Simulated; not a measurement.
# PSb, PBE: a self-consistent calculation at fixed positions

Program: an electronic-structure code (development build), plane waves with its own PAW datasets. The cell is a known structure type with other elements put in, then strained and with its atoms displaced. It was generated, and needn't be a real material.

## Input

Lengths are in Å, energies in eV and positions fractional. Keys for the starting density, mixing and convergence are left out.

```yaml
crystal:
  lattice:
    - [1.961047, 3.350954, 0.006365]
    - [-1.934972, 3.335899, 0.006171]
    - [-0.008518, -2.222456, 3.457268]
  atoms:
    - { symbol: P, position: [0.940418, 0.072337, 0.05787] }
    - { symbol: Sb, position: [0.515684, 0.517165, 0.50906] }
kpoints:
  mp_grid: { grid: [6, 6, 5], shift: [0.0, 0.5, 0.0] }
magnetization:
  spin_polarized: false
scf:
  occupations: { method: fermi_dirac, width: 0.0737 }
  lower_state_search: "off"
hamiltonian:
  pseudopotentials: { kind: paw }
  xc: pbe
basis:
  ecutwfc: 420
```

## Result

- Free energy: -7239.8878 eV per cell, -3619.9439 eV per atom (its zero depends on the PAW datasets)
- Energy extrapolated to zero smearing: -7239.8831 eV per cell
- Valence electrons: 20
- k-points at the start of the run: 90
- Spin: not polarised

Electrons near each atom are the smooth valence density's integral over a sphere (radii in Å: P 1.39, Sb 1.40). The spheres may overlap, only waves up to 11 Å⁻¹ are summed, and the values aren't ionic charges.

| Atom | Electrons |
|---|---|
| P 1 | 4.44 |
| Sb 2 | 13.04 |

Long-wave Fourier components of the smooth valence density, as its integral over the cell times exp(-iG·r), in electrons:

| h k l | d, Å | Re | Im |
|---|---|---|---|
| 0 0 1 | 3.461 | -7.64 | -0.27 |
| 1 0 0 | 3.214 | -7.39 | 1.65 |
| 0 1 0 | 3.194 | -7.42 | 0.11 |
| 1 1 -1 | 3.179 | -7.24 | 1.92 |
| 1 0 -1 | 2.829 | 9.54 | 0.75 |
| 1 1 0 | 2.816 | 9.70 | -1.84 |
| 0 1 -1 | 2.816 | 9.86 | -0.56 |
| 1 0 1 | 2.060 | 6.38 | -0.94 |
| 0 1 1 | 2.055 | 6.20 | -1.27 |
| 1 1 -2 | 2.047 | 6.27 | -0.32 |
| 1 -1 0 | 1.948 | 5.80 | 0.22 |
| 2 1 -1 | 1.941 | 5.62 | -1.25 |
| 1 2 -1 | 1.928 | 5.60 | -1.46 |
| 1 0 -2 | 1.768 | -4.96 | -0.16 |

This state isn't known to be the ground state.
